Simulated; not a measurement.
# Sb2Cl10, r2SCAN: a self-consistent calculation at fixed positions

Program: an electronic-structure code (development build), plane waves with its own PAW datasets. The cell is a slab in vacuum. It was generated, and needn't be a real material.

## Input

Lengths are in Å, energies in eV and positions fractional. Keys for the starting density, mixing and convergence are left out.

```yaml
crystal:
  lattice:
    - [7.668533, 0.0, 0.0]
    - [-0.284705, 7.422558, 0.0]
    - [0.0, 0.0, 14.11916]
  atoms:
    - { symbol: Sb, position: [0.747638, 0.115617, 0.125323] }
    - { symbol: Sb, position: [0.237849, 0.650718, 0.004282] }
    - { symbol: Cl, position: [0.722439, 0.391883, 0.226788] }
    - { symbol: Cl, position: [0.252351, 0.651157, 0.151467] }
    - { symbol: Cl, position: [0.771383, 0.853661, 0.246038] }
    - { symbol: Cl, position: [0.269061, 0.864918, 0.386624] }
    - { symbol: Cl, position: [0.804487, 0.633987, 0.459224] }
    - { symbol: Cl, position: [0.235045, 0.366608, 0.378528] }
    - { symbol: Cl, position: [0.481161, 0.124464, 0.14367] }
    - { symbol: Cl, position: [0.9685, 0.634408, 0.00101] }
    - { symbol: Cl, position: [0.009656, 0.165375, 0.158282] }
    - { symbol: Cl, position: [0.513645, 0.641206, 0.013474] }
kpoints:
  mp_grid: { grid: [3, 3, 1], shift: [0.5, 0.5, 0.0] }
magnetization:
  spin_polarized: false
scf:
  occupations: { method: methfessel_paxton, width: 0.0821 }
  lower_state_search: "off"
hamiltonian:
  pseudopotentials: { kind: paw }
  xc: r2scan
basis:
  ecutwfc: 500
```

## Result

- Free energy: -23828.4533 eV per cell, -1985.7044 eV per atom (its zero depends on the PAW datasets)
- Energy extrapolated to zero smearing: -23828.4475 eV per cell
- Valence electrons: 100
- k-points at the start of the run: 5
- Spin: not polarised

Electrons near each atom are the smooth valence density's integral over a sphere (radii in Å: Sb 1.40, Cl 1.28). The spheres may overlap, only waves up to 11 Å⁻¹ are summed, and the values aren't ionic charges.

| Atom | Electrons |
|---|---|
| Sb 1 | 13.53 |
| Sb 2 | 13.83 |
| Cl 3 | 6.16 |
| Cl 4 | 6.40 |
| Cl 5 | 6.08 |
| Cl 6 | 5.87 |
| Cl 7 | 5.87 |
| Cl 8 | 5.86 |
| Cl 9 | 6.42 |
| Cl 10 | 6.42 |
| Cl 11 | 6.40 |
| Cl 12 | 6.38 |

Long-wave Fourier components of the smooth valence density, as the integral over the cell of the density times exp(-iG·r), in electrons:

| h k l | d, Å | Re | Im |
|---|---|---|---|
| 0 0 1 | 14.119 | 34.0 | -52.3 |
| 1 0 0 | 7.663 | 2.33 | 0.48 |
| 0 1 0 | 7.423 | -7.31 | 12.6 |
| 0 0 2 | 7.060 | 13.6 | -19.2 |
| 1 0 1 | 6.735 | 6.72 | -1.62 |
| 1 0 -1 | 6.735 | -10.2 | -1.77 |
| 0 1 1 | 6.570 | -10.1 | -1.03 |
| 0 1 -1 | 6.570 | 3.91 | 13.2 |
| 1 -1 0 | 5.437 | -18.3 | 11.8 |
| 1 1 0 | 5.232 | 12.8 | 14.4 |
| 1 0 2 | 5.192 | 17.1 | -13.3 |
| 1 0 -2 | 5.192 | -13.9 | -18.0 |
| 0 1 2 | 5.115 | -30.2 | 10.4 |
| 0 1 -2 | 5.115 | -3.81 | 34.2 |

This state isn't known to be the ground state.
